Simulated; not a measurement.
# Ce2Ni4, PBE +U: a self-consistent calculation at fixed positions

Program: an electronic-structure code (development build), plane waves with its own PAW datasets. The cell is a known structure type with other elements put in, then strained and with its atoms displaced. It was generated, and needn't be a real material.

## Input

Lengths are in Å, energies in eV and positions fractional. Keys for the starting density, mixing and convergence are left out.

```yaml
crystal:
  lattice:
    - [-0.023582, 3.802922, 3.757133]
    - [3.808541, -0.089406, 3.822957]
    - [3.67992, 3.740125, 0.039215]
  atoms:
    - { symbol: Ce, position: [0.012637, 0.038453, 0.029233], spin: 1.0 }
    - { symbol: Ce, position: [0.302995, 0.293377, 0.227475], spin: 1.0 }
    - { symbol: Ni, position: [0.659202, 0.588623, 0.646809], spin: 2.0 }
    - { symbol: Ni, position: [0.116187, 0.620966, 0.582748], spin: 2.0 }
    - { symbol: Ni, position: [0.675044, 0.579637, 0.184624], spin: 2.0 }
    - { symbol: Ni, position: [0.651875, 0.123057, 0.628618], spin: 2.0 }
kpoints:
  mp_grid: { grid: [4, 4, 4], shift: [0.0, 0.5, 0.5] }
magnetization:
  spin_polarized: true
scf:
  occupations: { method: fermi_dirac }
hamiltonian:
  pseudopotentials: { kind: paw }
  xc: pbe
  hubbard:
    projectors: all-electron-ortho-atomic
    sites:
      - { species: Ce, l: f, u: 7.38, j: 0.76 }
      - { species: Ni, l: d, u: 6.58, j: 0.46 }
basis:
  ecutwfc: 420
```

## Result

- Free energy: -36498.7053 eV per cell, -6083.1175 eV per atom (its zero depends on the PAW datasets)
- Energy extrapolated to zero smearing: -36498.6324 eV per cell
- Valence electrons: 96
- k-points at the start of the run: 32
- Spin: collinear
- Total spin moment of the cell: about 0.8 μB

Electrons near each atom are the smooth valence density's integral over a sphere (radii in Å: Ce 1.40, Ni 1.38). The spheres may overlap, only waves up to 11 Å⁻¹ are summed, and the values aren't ionic charges. The spin moments are the program's own, from other spheres that don't overlap.

| Atom | Electrons | Spin moment, μB |
|---|---|---|
| Ce 1 | 9.50 | -1.11 |
| Ce 2 | 9.50 | -1.08 |
| Ni 3 | 17.58 | 0.91 |
| Ni 4 | 17.59 | 0.90 |
| Ni 5 | 17.56 | 0.92 |
| Ni 6 | 17.52 | 0.93 |

Long-wave Fourier components of the smooth valence density, as its integral over the cell times exp(-iG·r), in electrons:

| h k l | d, Å | Re | Im |
|---|---|---|---|
| 0 1 0 | 4.475 | -22.0 | 6.63 |
| 1 0 0 | 4.371 | -7.98 | 21.9 |
| 1 1 1 | 4.337 | -11.9 | -16.2 |
| 0 0 1 | 4.276 | -19.3 | 8.57 |
| 1 0 1 | 3.814 | -3.34 | -3.44 |
| 1 1 0 | 3.769 | 1.69 | 1.39 |
| 0 1 1 | 3.753 | 6.65 | -1.18 |
| 1 -1 0 | 2.730 | 4.21 | -10.6 |
| 1 2 1 | 2.697 | 4.64 | -1.07 |
| 0 1 -1 | 2.689 | 8.54 | -8.55 |
| 2 1 1 | 2.673 | 3.39 | -18.2 |
| 1 0 -1 | 2.623 | 6.59 | -2.14 |
| 1 1 2 | 2.623 | 7.51 | 13.6 |
| 1 -1 1 | 2.330 | 15.1 | -18.2 |

A later search on this cell and these settings reached a lower state, so the state above isn't the ground state. An open f shell has many self-consistent states, and a run often ends in a higher one.
